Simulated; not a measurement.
# HfZr3Br4, r2SCAN: a self-consistent calculation at fixed positions

Program: an electronic-structure code (development build), plane waves with its own PAW datasets. The cell is a crystal's, with a point defect. It was generated, and needn't be a real material.

## Input

Lengths are in Å, energies in eV and positions fractional. Keys for the starting density, mixing and convergence are left out.

```yaml
crystal:
  lattice:
    - [5.124977, 3.120051, 0.063424]
    - [-1.769579, 3.226145, -0.025705]
    - [-1.619918, 1.082506, 9.740215]
  atoms:
    - { symbol: Hf, position: [0.072857, 0.670373, 0.629097] }
    - { symbol: Zr, position: [0.587929, 0.144109, 0.622252] }
    - { symbol: Zr, position: [0.42445, 0.797434, 0.357108] }
    - { symbol: Zr, position: [0.89983, 0.246775, 0.357224] }
    - { symbol: Br, position: [0.182529, 0.405114, 0.166722] }
    - { symbol: Br, position: [0.702056, 0.039896, 0.163031] }
    - { symbol: Br, position: [0.301656, 0.029267, 0.866886] }
    - { symbol: Br, position: [0.829167, 0.533572, 0.81639] }
kpoints:
  mp_grid: { grid: [3, 5, 2], shift: [0.0, 0.5, 0.5] }
magnetization:
  spin_polarized: false
scf:
  occupations: { method: gaussian, width: 0.0146 }
  lower_state_search: "off"
hamiltonian:
  pseudopotentials: { kind: paw }
  xc: r2scan
total_charge: -2
basis:
  ecutwfc: 500
```

## Result

- Free energy: -39475.7288 eV per cell, -4934.4661 eV per atom (its zero depends on the PAW datasets)
- Energy extrapolated to zero smearing: -39475.7280 eV per cell
- Valence electrons: 92
- k-points at the start of the run: 15
- Spin: not polarised

Electrons near each atom are the smooth valence density's integral over a sphere (radii in Å: Hf 1.40, Zr 1.40, Br 1.40). The spheres may overlap, only waves up to 11 Å⁻¹ are summed, and the values aren't ionic charges.

| Atom | Electrons |
|---|---|
| Hf 1 | 23.93 |
| Zr 2 | 9.94 |
| Zr 3 | 10.00 |
| Zr 4 | 10.14 |
| Br 5 | 6.29 |
| Br 6 | 6.38 |
| Br 7 | 6.18 |
| Br 8 | 6.35 |

Long-wave Fourier components of the smooth valence density, as its integral over the cell times exp(-iG·r), in electrons:

| h k l | d, Å | Re | Im |
|---|---|---|---|
| 0 0 1 | 9.761 | -25.6 | 7.94 |
| 1 0 0 | 5.974 | 13.1 | -3.97 |
| 1 0 -1 | 5.290 | -12.0 | -8.92 |
| 1 0 1 | 4.921 | -3.12 | 11.3 |
| 0 0 2 | 4.881 | -12.8 | -13.4 |
| 1 0 -2 | 3.939 | 1.82 | 10.8 |
| 1 0 2 | 3.638 | -6.70 | -13.6 |
| 0 1 0 | 3.622 | -1.97 | 8.06 |
| 0 1 1 | 3.602 | -8.39 | -15.6 |
| 0 0 3 | 3.254 | 17.1 | 11.8 |
| 0 1 -1 | 3.221 | 13.8 | -2.60 |
| 0 1 2 | 3.180 | 10.8 | 7.04 |
| 1 1 0 | 3.180 | -2.92 | 12.7 |
| 1 1 1 | 3.124 | -22.7 | -15.5 |

This state isn't known to be the ground state.
